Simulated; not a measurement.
# Cs4Sc2Cl12Tl, a composed functional: a self-consistent calculation at fixed positions

Program: an electronic-structure code (development build), plane waves with its own PAW datasets. The cell is a crystal's, with a point defect. It was generated, and needn't be a real material.

## Input

Lengths are in Å, energies in eV and positions fractional. Keys for the starting density, mixing and convergence are left out.

```yaml
crystal:
  lattice:
    - [-5.527735, 10.831152, 5.263022]
    - [5.362622, -0.056477, 5.210862]
    - [5.259351, 5.257987, 0.046795]
  atoms:
    - { symbol: Cs, position: [0.120254, 0.356754, 0.247887] }
    - { symbol: Cs, position: [0.623376, 0.871263, 0.257775] }
    - { symbol: Cs, position: [0.370746, 0.106026, 0.755191] }
    - { symbol: Cs, position: [0.8774, 0.616732, 0.757156] }
    - { symbol: Sc, position: [0.995905, 0.0009, 0.995962] }
    - { symbol: Sc, position: [0.502987, 0.504112, 0.99801] }
    - { symbol: Cl, position: [0.107439, 0.892632, 0.236397] }
    - { symbol: Cl, position: [0.626181, 0.394916, 0.218411] }
    - { symbol: Cl, position: [0.116561, 0.89698, 0.763325] }
    - { symbol: Cl, position: [0.617799, 0.382377, 0.774628] }
    - { symbol: Cl, position: [0.385804, 0.620856, 0.770797] }
    - { symbol: Cl, position: [0.889658, 0.119926, 0.763959] }
    - { symbol: Cl, position: [0.385341, 0.625926, 0.214592] }
    - { symbol: Cl, position: [0.891222, 0.110224, 0.23067] }
    - { symbol: Cl, position: [0.115614, 0.34843, 0.765036] }
    - { symbol: Cl, position: [0.615272, 0.847233, 0.765788] }
    - { symbol: Cl, position: [0.384102, 0.161658, 0.226855] }
    - { symbol: Cl, position: [0.879718, 0.644183, 0.238797] }
    - { symbol: Tl, position: [0.268025, 0.841169, 0.458174] }
kpoints:
  mp_grid: { grid: [2, 3, 3], shift: [0.0, 0.0, 0.0] }
magnetization:
  spin_polarized: false
scf:
  occupations: { method: cold, width: 0.0399 }
  lower_state_search: "off"
hamiltonian:
  pseudopotentials: { kind: paw }
  xc:
    exchange: { pbe: { weight: 1.0, kappa: 1.055, mu: 0.1725 } }
    correlation: pbe
basis:
  ecutwfc: 420
```

## Result

- Free energy: -51006.9195 eV per cell, -2684.5747 eV per atom (its zero depends on the PAW datasets)
- Energy extrapolated to zero smearing: -51006.9171 eV per cell
- Valence electrons: 155
- k-points at the start of the run: 10
- Spin: not polarised

Electrons near each atom are the smooth valence density's integral over a sphere (radii in Å: Cs 1.40, Sc 1.40, Cl 1.28, Tl 1.40). The spheres may overlap, only waves up to 11 Å⁻¹ are summed, and the values aren't ionic charges.

| Atom | Electrons |
|---|---|
| Cs 1 | 6.69 |
| Cs 2 | 6.69 |
| Cs 3 | 6.69 |
| Cs 4 | 6.69 |
| Sc 5 | 9.78 |
| Sc 6 | 9.75 |
| Cl 7 | 6.23 |
| Cl 8 | 6.21 |
| Cl 9 | 6.24 |
| Cl 10 | 6.21 |
| Cl 11 | 6.23 |
| Cl 12 | 6.24 |
| Cl 13 | 6.24 |
| Cl 14 | 6.23 |
| Cl 15 | 6.23 |
| Cl 16 | 6.23 |
| Cl 17 | 6.39 |
| Cl 18 | 6.21 |
| Tl 19 | 11.27 |

Long-wave Fourier components of the smooth valence density, as its integral over the cell times exp(-iG·r), in electrons:

| h k l | d, Å | Re | Im |
|---|---|---|---|
| 1 0 0 | 12.418 | -0.25 | -11.2 |
| 0 1 1 | 6.391 | -4.96 | -10.4 |
| 1 0 1 | 6.347 | -2.02 | 10.5 |
| 0 1 0 | 6.306 | 6.61 | 9.01 |
| 2 0 0 | 6.209 | 17.1 | 2.30 |
| 1 -1 0 | 6.168 | 17.8 | -4.06 |
| 1 1 1 | 6.086 | 17.5 | 4.14 |
| 0 0 1 | 6.013 | 17.1 | -2.14 |
| 1 -1 -1 | 5.350 | 27.0 | 3.75 |
| 2 0 1 | 5.348 | 27.0 | 1.49 |
| 1 1 0 | 5.200 | 24.6 | -11.2 |
| 2 -1 0 | 4.976 | -0.67 | 9.12 |
| 2 1 1 | 4.851 | 3.33 | 8.46 |
| 1 0 -1 | 4.797 | 1.44 | 9.56 |

This state isn't known to be the ground state.
